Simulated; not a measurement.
# Ge4Cd4Ba2, r2SCAN: a self-consistent calculation at fixed positions

Program: an electronic-structure code (development build), plane waves with its own PAW datasets. The cell is strained, with displaced atoms. It was generated, and needn't be a real material.

## Input

Lengths are in Å, energies in eV and positions fractional. Keys for the starting density, mixing and convergence are left out.

```yaml
crystal:
  lattice:
    - [-2.276062, 6.98642, 5.717757]
    - [4.710756, 0.041732, 0.013673]
    - [2.359526, 2.370793, -5.735134]
  atoms:
    - { symbol: Ge, position: [0.185949, 0.374564, 0.43107] }
    - { symbol: Ge, position: [0.709498, 0.403944, 0.921324] }
    - { symbol: Ge, position: [0.311873, 0.623311, 0.063768] }
    - { symbol: Ge, position: [0.815223, 0.614307, 0.606537] }
    - { symbol: Cd, position: [0.384124, 0.26654, 0.855545] }
    - { symbol: Cd, position: [0.865292, 0.215406, 0.363173] }
    - { symbol: Cd, position: [0.118207, 0.711311, 0.639738] }
    - { symbol: Cd, position: [0.621698, 0.739734, 0.123767] }
    - { symbol: Ba, position: [0.007776, 0.994413, 0.003641] }
    - { symbol: Ba, position: [0.508018, 0.026213, 0.506513] }
kpoints:
  mp_grid: { grid: [2, 4, 3], shift: [0.0, 0.0, 0.0] }
magnetization:
  spin_polarized: false
scf:
  occupations: { method: fermi_dirac }
  lower_state_search: "off"
hamiltonian:
  pseudopotentials: { kind: paw }
  xc: r2scan
basis:
  ecutwfc: 500
```

## Result

- Free energy: -62217.1223 eV per cell, -6221.7122 eV per atom (its zero depends on the PAW datasets)
- Energy extrapolated to zero smearing: -62217.0620 eV per cell
- Valence electrons: 156
- k-points at the start of the run: 14
- Spin: not polarised

Electrons near each atom are the smooth valence density's integral over a sphere (radii in Å: Ge 1.40, Cd 1.40, Ba 1.40). The spheres may overlap, only waves up to 11 Å⁻¹ are summed, and the values aren't ionic charges.

| Atom | Electrons |
|---|---|
| Ge 1 | 12.88 |
| Ge 2 | 13.01 |
| Ge 3 | 12.88 |
| Ge 4 | 13.00 |
| Cd 5 | 18.77 |
| Cd 6 | 18.77 |
| Cd 7 | 18.82 |
| Cd 8 | 18.75 |
| Ba 9 | 7.34 |
| Ba 10 | 7.35 |

Long-wave Fourier components of the smooth valence density, as its integral over the cell times exp(-iG·r), in electrons:

| h k l | d, Å | Re | Im |
|---|---|---|---|
| 1 0 0 | 8.652 | 0.82 | 2.40 |
| 0 0 1 | 5.933 | 2.04 | 5.47 |
| 1 0 -1 | 5.737 | -49.4 | 0.58 |
| 0 1 0 | 4.366 | -26.5 | 0.15 |
| 1 -1 -1 | 4.348 | -26.0 | -0.06 |
| 1 0 1 | 4.338 | -19.9 | 1.84 |
| 2 0 0 | 4.326 | -21.0 | 1.31 |
| 0 1 1 | 4.164 | -5.05 | -3.24 |
| 1 -1 0 | 4.115 | 0.46 | 2.59 |
| 2 0 -1 | 4.115 | 1.35 | 1.06 |
| 1 1 0 | 3.712 | 0.30 | 4.22 |
| 2 -1 -1 | 3.656 | -0.13 | -4.92 |
| 1 1 1 | 3.349 | -7.95 | -13.6 |
| 2 -1 0 | 3.290 | -8.49 | 1.97 |

This state isn't known to be the ground state.
